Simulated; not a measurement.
# Mg6Si6La3, r2SCAN: a self-consistent calculation at fixed positions

Program: an electronic-structure code (development build), plane waves with its own PAW datasets. The cell is a slab in vacuum. It was generated, and needn't be a real material.

## Input

Lengths are in Å, energies in eV and positions fractional. Keys for the starting density, mixing and convergence are left out.

```yaml
crystal:
  lattice:
    - [6.146954, 0.0, 0.0]
    - [3.145246, 6.613199, 0.0]
    - [0.0, 0.0, 18.75166]
  atoms:
    - { symbol: Mg, position: [0.19261, 0.605133, 0.074967] }
    - { symbol: Mg, position: [0.587566, 0.826026, 0.221864] }
    - { symbol: Mg, position: [0.967187, 0.052799, 0.368947] }
    - { symbol: Mg, position: [0.690892, 0.611531, 0.074024] }
    - { symbol: Mg, position: [0.082713, 0.825782, 0.222537] }
    - { symbol: Mg, position: [0.460871, 0.060206, 0.37025] }
    - { symbol: Si, position: [0.781665, 0.919377, 0.109447] }
    - { symbol: Si, position: [0.166514, 0.136623, 0.256119] }
    - { symbol: Si, position: [0.553584, 0.365248, 0.40593] }
    - { symbol: Si, position: [0.601312, 0.299335, 0.038316] }
    - { symbol: Si, position: [0.991025, 0.521185, 0.186309] }
    - { symbol: Si, position: [0.367351, 0.740715, 0.334225] }
    - { symbol: La, position: [0.19426, 0.109724, 0.072946] }
    - { symbol: La, position: [0.583847, 0.327981, 0.221092] }
    - { symbol: La, position: [0.970609, 0.547072, 0.372754] }
kpoints:
  mp_grid: { grid: [3, 3, 1], shift: [0.5, 0.5, 0.0] }
magnetization:
  spin_polarized: false
scf:
  occupations: { method: fermi_dirac }
  lower_state_search: "off"
hamiltonian:
  pseudopotentials: { kind: paw }
  xc: r2scan
basis:
  ecutwfc: 500
```

## Result

- Free energy: -34187.6394 eV per cell, -2279.1760 eV per atom (its zero depends on the PAW datasets)
- Energy extrapolated to zero smearing: -34187.5279 eV per cell
- Valence electrons: 117
- k-points at the start of the run: 5
- Spin: not polarised

Electrons near each atom are the smooth valence density's integral over a sphere (radii in Å: Mg 1.40, Si 1.40, La 1.40). The spheres may overlap, only waves up to 11 Å⁻¹ are summed, and the values aren't ionic charges.

| Atom | Electrons |
|---|---|
| Mg 1 | 9.00 |
| Mg 2 | 9.08 |
| Mg 3 | 8.99 |
| Mg 4 | 8.99 |
| Mg 5 | 9.11 |
| Mg 6 | 8.97 |
| Si 7 | 3.21 |
| Si 8 | 3.25 |
| Si 9 | 3.04 |
| Si 10 | 3.03 |
| Si 11 | 3.27 |
| Si 12 | 3.20 |
| La 13 | 8.08 |
| La 14 | 8.11 |
| La 15 | 8.08 |

Long-wave Fourier components of the smooth valence density, as its integral over the cell times exp(-iG·r), in electrons:

| h k l | d, Å | Re | Im |
|---|---|---|---|
| 0 0 1 | 18.752 | 14.6 | -81.9 |
| 0 0 2 | 9.376 | -14.1 | -5.38 |
| 0 1 0 | 6.613 | 3.98 | 7.87 |
| 0 0 3 | 6.251 | 13.3 | -23.7 |
| 0 1 1 | 6.237 | -2.24 | 1.51 |
| 0 1 -1 | 6.237 | -18.4 | 15.1 |
| 1 1 0 | 5.597 | -1.38 | -0.28 |
| 1 0 0 | 5.551 | 1.32 | -0.92 |
| 0 1 2 | 5.404 | 1.41 | 5.06 |
| 0 1 -2 | 5.404 | -22.1 | -18.9 |
| 1 1 1 | 5.364 | 1.82 | -1.98 |
| 1 1 -1 | 5.364 | 0.61 | -3.08 |
| 1 0 1 | 5.323 | -1.54 | -2.94 |
| 1 0 -1 | 5.323 | -1.75 | -1.12 |

This state isn't known to be the ground state.
